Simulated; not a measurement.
# Pd4Eu4In4, PBE: a self-consistent calculation at fixed positions

Program: an electronic-structure code (development build), plane waves with its own PAW datasets. The cell is a known structure type with other elements put in, then strained and with its atoms displaced. It was generated, and needn't be a real material.

## Input

Lengths are in Å, energies in eV and positions fractional. Keys for the starting density, mixing and convergence are left out.

```yaml
crystal:
  lattice:
    - [7.310363, 0.222308, 0.022458]
    - [0.139001, 4.632356, 0.085539]
    - [0.025048, 0.152583, 8.721405]
  atoms:
    - { symbol: Pd, position: [0.273728, 0.262273, 0.384962] }
    - { symbol: Pd, position: [0.213114, 0.733584, 0.874487] }
    - { symbol: Pd, position: [0.772236, 0.182107, 0.122198] }
    - { symbol: Pd, position: [0.753025, 0.724458, 0.626167] }
    - { symbol: Eu, position: [0.999022, 0.223983, 0.700725] }
    - { symbol: Eu, position: [0.446763, 0.743186, 0.18849] }
    - { symbol: Eu, position: [0.547183, 0.28109, 0.814237] }
    - { symbol: Eu, position: [0.999729, 0.763283, 0.309926] }
    - { symbol: In, position: [0.157205, 0.2417, 0.043927] }
    - { symbol: In, position: [0.32204, 0.738254, 0.570526] }
    - { symbol: In, position: [0.671544, 0.297525, 0.43651] }
    - { symbol: In, position: [0.84649, 0.795541, 0.952874] }
kpoints:
  mp_grid: { grid: [3, 4, 2], shift: [0.0, 0.5, 0.0] }
magnetization:
  spin_polarized: false
scf:
  occupations: { method: fermi_dirac }
  lower_state_search: "off"
hamiltonian:
  pseudopotentials: { kind: paw }
  xc: pbe
basis:
  ecutwfc: 420
```

## Result

- Free energy: -85329.6415 eV per cell, -7110.8035 eV per atom (its zero depends on the PAW datasets)
- Energy extrapolated to zero smearing: -85327.8972 eV per cell
- Valence electrons: 192
- k-points at the start of the run: 12
- Spin: not polarised

Electrons near each atom are the smooth valence density's integral over a sphere (radii in Å: Pd 1.40, Eu 1.40, In 1.40). The spheres may overlap, only waves up to 11 Å⁻¹ are summed, and the values aren't ionic charges.

| Atom | Electrons |
|---|---|
| Pd 1 | 17.22 |
| Pd 2 | 17.30 |
| Pd 3 | 17.35 |
| Pd 4 | 17.25 |
| Eu 5 | 14.76 |
| Eu 6 | 14.70 |
| Eu 7 | 14.71 |
| Eu 8 | 14.73 |
| In 9 | 11.53 |
| In 10 | 11.49 |
| In 11 | 11.48 |
| In 12 | 11.66 |

Long-wave Fourier components of the smooth valence density, as its integral over the cell times exp(-iG·r), in electrons:

| h k l | d, Å | Re | Im |
|---|---|---|---|
| 0 0 1 | 8.717 | 2.16 | 2.09 |
| 1 0 0 | 7.300 | 7.96 | -0.34 |
| 1 0 1 | 5.609 | 1.75 | 3.92 |
| 1 0 -1 | 5.585 | 11.9 | -2.51 |
| 0 1 0 | 4.624 | 0.91 | 1.48 |
| 0 0 2 | 4.359 | -5.47 | 1.25 |
| 0 1 1 | 4.146 | 3.33 | -5.43 |
| 0 1 -1 | 4.026 | 16.2 | 5.23 |
| 1 1 0 | 4.017 | 16.6 | 9.40 |
| 1 -1 0 | 3.804 | 2.48 | 1.50 |
| 1 0 2 | 3.749 | 29.0 | -0.79 |
| 1 0 -2 | 3.735 | -28.1 | -0.90 |
| 1 1 1 | 3.696 | 16.1 | 8.82 |
| 2 0 0 | 3.650 | -27.4 | 2.76 |

This state isn't known to be the ground state.
